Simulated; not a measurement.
# In2Li2, a composed functional: a self-consistent calculation at fixed positions

Program: an electronic-structure code (development build), plane waves with its own PAW datasets. The cell is a known structure type with other elements put in, then strained and with its atoms displaced. It was generated, and needn't be a real material.

## Input

Lengths are in Å, energies in eV and positions fractional. Keys for the starting density, mixing and convergence are left out.

```yaml
crystal:
  lattice:
    - [0.056714, 3.446844, 3.342885]
    - [3.345391, -0.003323, 3.402922]
    - [3.382743, 3.544233, -0.040676]
  atoms:
    - { symbol: In, position: [0.036248, 0.053262, 0.93462] }
    - { symbol: In, position: [0.228375, 0.20843, 0.231791] }
    - { symbol: Li, position: [0.554614, 0.507532, 0.494984] }
    - { symbol: Li, position: [0.784744, 0.769724, 0.708344] }
kpoints:
  mp_grid: { grid: [3, 3, 3], shift: [0, 0, 0] }
magnetization:
  spin_polarized: false
scf:
  occupations: { method: fermi_dirac }
hamiltonian:
  pseudopotentials: { kind: paw }
  xc:
    exchange: hjs_pbesol
    correlation: pbesol
    exx: { coeff: 0.188, omega: 0.297 }
basis:
  ecutwfc: 420
```

## Result

The hybrid ran on the mesh above. Its free energy and density were then corrected to a 5×5×5 mesh, by adding the change that a PBEsol run showed between the two meshes.

- Free energy: -11493.6626 eV per cell, -2873.4156 eV per atom (its zero depends on the PAW datasets)
- Valence electrons: 32
- k-points at the start of the run: 14
- Spin: not polarised

Electrons near each atom are the smooth valence density's integral over a sphere (radii in Å: In 1.40, Li 1.40). The spheres may overlap, only waves up to 11 Å⁻¹ are summed, and the values aren't ionic charges.

| Atom | Electrons |
|---|---|
| In 1 | 11.57 |
| In 2 | 11.59 |
| Li 3 | 2.65 |
| Li 4 | 2.62 |

Long-wave Fourier components of the smooth valence density, as its integral over the cell times exp(-iG·r), in electrons:

| h k l | d, Å | Re | Im |
|---|---|---|---|
| 0 0 1 | 3.999 | 6.97 | -3.56 |
| 0 1 0 | 3.942 | 9.30 | -9.80 |
| 1 1 1 | 3.939 | 2.47 | 5.34 |
| 1 0 0 | 3.852 | 8.63 | -8.36 |
| 1 0 1 | 3.495 | 0.02 | -1.28 |
| 1 1 0 | 3.392 | -0.66 | -7.78 |
| 0 1 1 | 3.335 | 0.57 | -2.68 |
| 0 1 -1 | 2.471 | 13.8 | -4.02 |
| 1 1 2 | 2.447 | 14.0 | 4.86 |
| 2 1 1 | 2.399 | 13.0 | -0.15 |
| 1 2 1 | 2.386 | 12.5 | 0.39 |
| 1 -1 0 | 2.380 | 14.9 | -0.72 |
| 1 0 -1 | 2.370 | 13.5 | -4.70 |
| 1 0 2 | 2.125 | 1.40 | 6.58 |

This state isn't known to be the ground state.
